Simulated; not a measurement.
# MnMgF3, PBE: a self-consistent calculation at fixed positions

Program: an electronic-structure code (development build), plane waves with its own PAW datasets. The cell is a known structure type with other elements put in, then strained and with its atoms displaced. It was generated, and needn't be a real material.

## Input

Lengths are in Å, energies in eV and positions fractional. Keys for the starting density, mixing and convergence are left out.

```yaml
crystal:
  lattice:
    - [3.529565, 0.066492, 0.01478]
    - [0.066492, 3.614889, 0.054883]
    - [0.01478, 0.054883, 3.649755]
  atoms:
    - { symbol: Mn, position: [0.491227, 0.468398, 0.515369] }
    - { symbol: Mg, position: [0.038464, 0.052697, 0.965664] }
    - { symbol: F, position: [0.510524, 0.993687, 0.952439] }
    - { symbol: F, position: [0.02717, 0.468333, 0.965018] }
    - { symbol: F, position: [0.006524, 0.968202, 0.49809] }
kpoints:
  mp_grid: { grid: [5, 5, 5], shift: [0.0, 0.0, 0.5] }
magnetization:
  spin_polarized: false
scf:
  occupations: { method: methfessel_paxton, width: 0.0346 }
  lower_state_search: "off"
hamiltonian:
  pseudopotentials: { kind: paw }
  xc: pbe
basis:
  ecutwfc: 420
```

## Result

- Free energy: -8243.6740 eV per cell, -1648.7348 eV per atom (its zero depends on the PAW datasets)
- Energy extrapolated to zero smearing: -8243.6738 eV per cell
- Valence electrons: 46
- k-points at the start of the run: 63
- Spin: not polarised

Electrons near each atom are the smooth valence density's integral over a sphere (radii in Å: Mn 1.40, Mg 1.40, F 0.96). The spheres may overlap, only waves up to 11 Å⁻¹ are summed, and the values aren't ionic charges.

| Atom | Electrons |
|---|---|
| Mn 1 | 14.01 |
| Mg 2 | 13.41 |
| F 3 | 6.85 |
| F 4 | 6.93 |
| F 5 | 6.81 |

Long-wave Fourier components of the smooth valence density, as its integral over the cell times exp(-iG·r), in electrons:

| h k l | d, Å | Re | Im |
|---|---|---|---|
| 0 0 1 | 3.648 | 1.59 | 5.76 |
| 0 1 0 | 3.612 | 1.90 | -4.57 |
| 1 0 0 | 3.528 | 1.84 | -3.31 |
| 0 1 1 | 2.606 | 11.4 | -1.25 |
| 1 1 0 | 2.572 | 9.66 | -0.47 |
| 1 0 1 | 2.546 | 11.2 | -1.32 |
| 0 1 -1 | 2.529 | 9.58 | -2.82 |
| 1 0 -1 | 2.527 | 10.2 | -1.37 |
| 1 -1 0 | 2.478 | 11.0 | 0.39 |
| 1 1 1 | 2.129 | -14.9 | -6.33 |
| 1 1 -1 | 2.076 | -15.6 | -5.48 |
| 1 -1 -1 | 2.065 | -13.4 | 4.61 |
| 1 -1 1 | 2.035 | -14.1 | 4.41 |
| 0 0 2 | 1.824 | 21.7 | 4.60 |

This state isn't known to be the ground state.
